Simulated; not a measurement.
# C2IrN2S2, PBE with spin-orbit coupling: a self-consistent calculation at fixed positions

Program: an electronic-structure code (development build), plane waves with its own PAW datasets. The cell is a known structure type with other elements put in, then strained and with its atoms displaced. It was generated, and needn't be a real material.

## Input

Lengths are in Å, energies in eV and positions fractional. Keys for the starting density, mixing and convergence are left out.

```yaml
crystal:
  lattice:
    - [0.051131, 3.842189, 0.00608]
    - [5.184493, -1.852291, -0.014033]
    - [0.580195, -0.002147, -6.191421]
  atoms:
    - { symbol: C, position: [0.262961, 0.516773, 0.77286] }
    - { symbol: C, position: [0.733767, 0.482465, 0.225369] }
    - { symbol: Ir, position: [0.003762, 0.002838, 0.002794] }
    - { symbol: "N", position: [0.359295, 0.711618, 0.8355] }
    - { symbol: "N", position: [0.640573, 0.287158, 0.165947] }
    - { symbol: S, position: [0.127523, 0.251664, 0.678684] }
    - { symbol: S, position: [0.877405, 0.74665, 0.324139] }
kpoints:
  mp_grid: { grid: [5, 4, 3], shift: [0.0, 0.0, 0.0] }
magnetization:
  noncollinear: true
  spin_orbit: true
scf:
  occupations: { method: fermi_dirac, width: 0.0705 }
hamiltonian:
  pseudopotentials: { kind: paw_fr }
  xc: pbe
total_charge: 1
basis:
  ecutwfc: 420
```

## Result

- Free energy: -15039.9504 eV per cell, -2148.5643 eV per atom (its zero depends on the PAW datasets)
- Energy extrapolated to zero smearing: -15039.9329 eV per cell
- Valence electrons: 46
- k-points at the start of the run: 31
- Spin: spinor wavefunctions, with every site's spin moment under 0.01 μB

Electrons near each atom are the smooth valence density's integral over a sphere (radii in Å: C 1.06, Ir 1.40, N 1.02, S 1.32). The spheres may overlap, only waves up to 11 Å⁻¹ are summed, and the values aren't ionic charges.

| Atom | Electrons |
|---|---|
| C 1 | 5.16 |
| C 2 | 5.17 |
| Ir 3 | 15.45 |
| N 4 | 5.32 |
| N 5 | 5.34 |
| S 6 | 5.83 |
| S 7 | 5.80 |

Long-wave Fourier components of the smooth valence density, as its integral over the cell times exp(-iG·r), in electrons:

| h k l | d, Å | Re | Im |
|---|---|---|---|
| 0 0 1 | 6.190 | 16.0 | -0.23 |
| 0 1 0 | 5.185 | 5.27 | -0.27 |
| 0 1 1 | 4.176 | 10.2 | -0.48 |
| 0 1 -1 | 3.800 | 10.9 | -0.04 |
| 1 0 0 | 3.634 | 10.8 | -0.35 |
| 1 -1 0 | 3.571 | 11.2 | -0.14 |
| 1 0 1 | 3.176 | 19.2 | -0.42 |
| 1 -1 -1 | 3.142 | 19.4 | 0.11 |
| 0 0 2 | 3.095 | -0.99 | -0.31 |
| 1 0 -1 | 3.093 | -6.24 | -0.09 |
| 1 -1 1 | 3.046 | -6.13 | -0.09 |
| 0 1 2 | 2.777 | 4.89 | -0.37 |
| 1 1 0 | 2.604 | 11.6 | -0.29 |
| 0 2 0 | 2.592 | 2.90 | -0.36 |

This state isn't known to be the ground state.
